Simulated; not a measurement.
# Sb2Au2Na4, a composed functional: a self-consistent calculation at fixed positions

Program: an electronic-structure code (development build), plane waves with its own PAW datasets. The cell is strained, with displaced atoms. It was generated, and needn't be a real material.

## Input

Lengths are in Å, energies in eV and positions fractional. Keys for the starting density, mixing and convergence are left out.

```yaml
crystal:
  lattice:
    - [4.718241, 3.845495, 0.029851]
    - [4.673627, -3.79075, -0.015169]
    - [-0.009242, -0.034774, -5.907847]
  atoms:
    - { symbol: Sb, position: [0.225618, 0.766529, 0.751131] }
    - { symbol: Sb, position: [0.822866, 0.209543, 0.23329] }
    - { symbol: Au, position: [0.488049, 0.479854, 0.961453] }
    - { symbol: Au, position: [0.492252, 0.505645, 0.467829] }
    - { symbol: Na, position: [0.646094, 0.872467, 0.792383] }
    - { symbol: Na, position: [0.372405, 0.011738, 0.200028] }
    - { symbol: Na, position: [0.01413, 0.631786, 0.208724] }
    - { symbol: Na, position: [0.981527, 0.295124, 0.764525] }
kpoints:
  mp_grid: { grid: [3, 3, 3], shift: [0.5, 0.5, 0.0] }
magnetization:
  spin_polarized: false
scf:
  occupations: { method: fermi_dirac }
  lower_state_search: "off"
hamiltonian:
  pseudopotentials: { kind: paw }
  xc: { exchange: { slater: 0.65, rpw86: 0.35 }, correlation: pbesol }
basis:
  ecutwfc: 420
```

## Result

- Free energy: -44536.4952 eV per cell, -5567.0619 eV per atom (its zero depends on the PAW datasets)
- Energy extrapolated to zero smearing: -44536.4861 eV per cell
- Valence electrons: 104
- k-points at the start of the run: 14
- Spin: not polarised

Electrons near each atom are the smooth valence density's integral over a sphere (radii in Å: Sb 1.40, Au 1.40, Na 1.40). The spheres may overlap, only waves up to 11 Å⁻¹ are summed, and the values aren't ionic charges.

| Atom | Electrons |
|---|---|
| Sb 1 | 13.35 |
| Sb 2 | 13.15 |
| Au 3 | 17.94 |
| Au 4 | 17.81 |
| Na 5 | 8.32 |
| Na 6 | 8.24 |
| Na 7 | 8.28 |
| Na 8 | 8.26 |

Long-wave Fourier components of the smooth valence density, as the integral over the cell of the density times exp(-iG·r), in electrons:

| h k l | d, Å | Re | Im |
|---|---|---|---|
| 1 0 0 | 5.958 | -20.1 | -2.39 |
| 0 0 1 | 5.907 | 8.70 | 1.04 |
| 0 1 0 | 5.891 | -22.6 | 2.20 |
| 1 1 0 | 4.696 | 34.7 | -4.22 |
| 1 0 -1 | 4.219 | -8.48 | 3.46 |
| 0 1 1 | 4.186 | -11.9 | -2.83 |
| 1 0 1 | 4.172 | 9.37 | -2.63 |
| 0 1 -1 | 4.157 | 17.2 | 0.05 |
| 1 -1 0 | 3.818 | -2.24 | 8.14 |
| 1 1 -1 | 3.681 | -7.99 | -0.20 |
| 1 1 1 | 3.671 | 0.02 | 3.78 |
| 1 -1 -1 | 3.224 | 9.62 | -7.24 |
| 1 -1 1 | 3.189 | -16.7 | 4.41 |
| 2 0 0 | 2.979 | 20.3 | 7.83 |

This state isn't known to be the ground state.
